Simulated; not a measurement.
# Sb2P2O10, PBE: a self-consistent calculation at fixed positions

Program: an electronic-structure code (development build), plane waves with its own PAW datasets. The cell is strained, with displaced atoms. It was generated, and needn't be a real material.

## Input

Lengths are in Å, energies in eV and positions fractional. Keys for the starting density, mixing and convergence are left out.

```yaml
crystal:
  lattice:
    - [3.434813, 4.198429, -0.007885]
    - [3.272806, -4.061471, 0.040733]
    - [3.009263, 0.100431, -6.350799]
  atoms:
    - { symbol: Sb, position: [0.007152, 0.009382, 0.992868] }
    - { symbol: Sb, position: [0.015618, 0.99384, 0.505702] }
    - { symbol: P, position: [0.319192, 0.655924, 0.769908] }
    - { symbol: P, position: [0.705052, 0.373741, 0.243771] }
    - { symbol: O, position: [0.882736, 0.319167, 0.366229] }
    - { symbol: O, position: [0.66425, 0.150789, 0.148947] }
    - { symbol: O, position: [0.138324, 0.673246, 0.634596] }
    - { symbol: O, position: [0.308571, 0.888161, 0.869103] }
    - { symbol: O, position: [0.61901, 0.725409, 0.593899] }
    - { symbol: O, position: [0.255582, 0.348391, 0.902674] }
    - { symbol: O, position: [0.362211, 0.266935, 0.395984] }
    - { symbol: O, position: [0.741825, 0.663375, 0.079921] }
    - { symbol: O, position: [0.908664, 0.080947, 0.764953] }
    - { symbol: O, position: [0.100103, 0.91881, 0.271112] }
kpoints:
  mp_grid: { grid: [4, 4, 3], shift: [0.5, 0.5, 0.5] }
magnetization:
  spin_polarized: false
scf:
  occupations: { method: fermi_dirac }
  lower_state_search: "off"
hamiltonian:
  pseudopotentials: { kind: paw }
  xc: pbe
basis:
  ecutwfc: 420
```

## Result

- Free energy: -20150.1800 eV per cell, -1439.2986 eV per atom (its zero depends on the PAW datasets)
- Energy extrapolated to zero smearing: -20150.1800 eV per cell
- Valence electrons: 100
- k-points at the start of the run: 24
- Spin: not polarised

Electrons near each atom are the smooth valence density's integral over a sphere (radii in Å: Sb 1.40, P 1.39, O 0.95). The spheres may overlap, only waves up to 11 Å⁻¹ are summed, and the values aren't ionic charges.

| Atom | Electrons |
|---|---|
| Sb 1 | 14.35 |
| Sb 2 | 14.14 |
| P 3 | 9.06 |
| P 4 | 9.15 |
| O 5 | 5.95 |
| O 6 | 5.92 |
| O 7 | 5.92 |
| O 8 | 5.96 |
| O 9 | 5.78 |
| O 10 | 6.02 |
| O 11 | 5.81 |
| O 12 | 5.91 |
| O 13 | 5.87 |
| O 14 | 5.84 |

Long-wave Fourier components of the smooth valence density, as the integral over the cell of the density times exp(-iG·r), in electrons:

| h k l | d, Å | Re | Im |
|---|---|---|---|
| 0 0 1 | 6.365 | 0.29 | 0.80 |
| 1 0 0 | 4.966 | 24.7 | -3.10 |
| 1 0 1 | 4.830 | 11.2 | 2.46 |
| 0 1 0 | 4.821 | 23.8 | -0.80 |
| 0 1 1 | 4.649 | -10.3 | -0.34 |
| 1 -1 0 | 4.127 | 20.8 | -1.95 |
| 1 -1 1 | 3.482 | -12.8 | 2.03 |
| 1 -1 -1 | 3.444 | 14.5 | -1.02 |
| 1 0 -1 | 3.379 | -12.9 | 0.18 |
| 0 1 -1 | 3.349 | 14.5 | -1.99 |
| 1 1 1 | 3.346 | -1.97 | 1.03 |
| 1 0 2 | 3.252 | 26.5 | 2.30 |
| 0 0 2 | 3.183 | 9.71 | 3.38 |
| 0 1 2 | 3.180 | 25.5 | 4.64 |

This state isn't known to be the ground state.
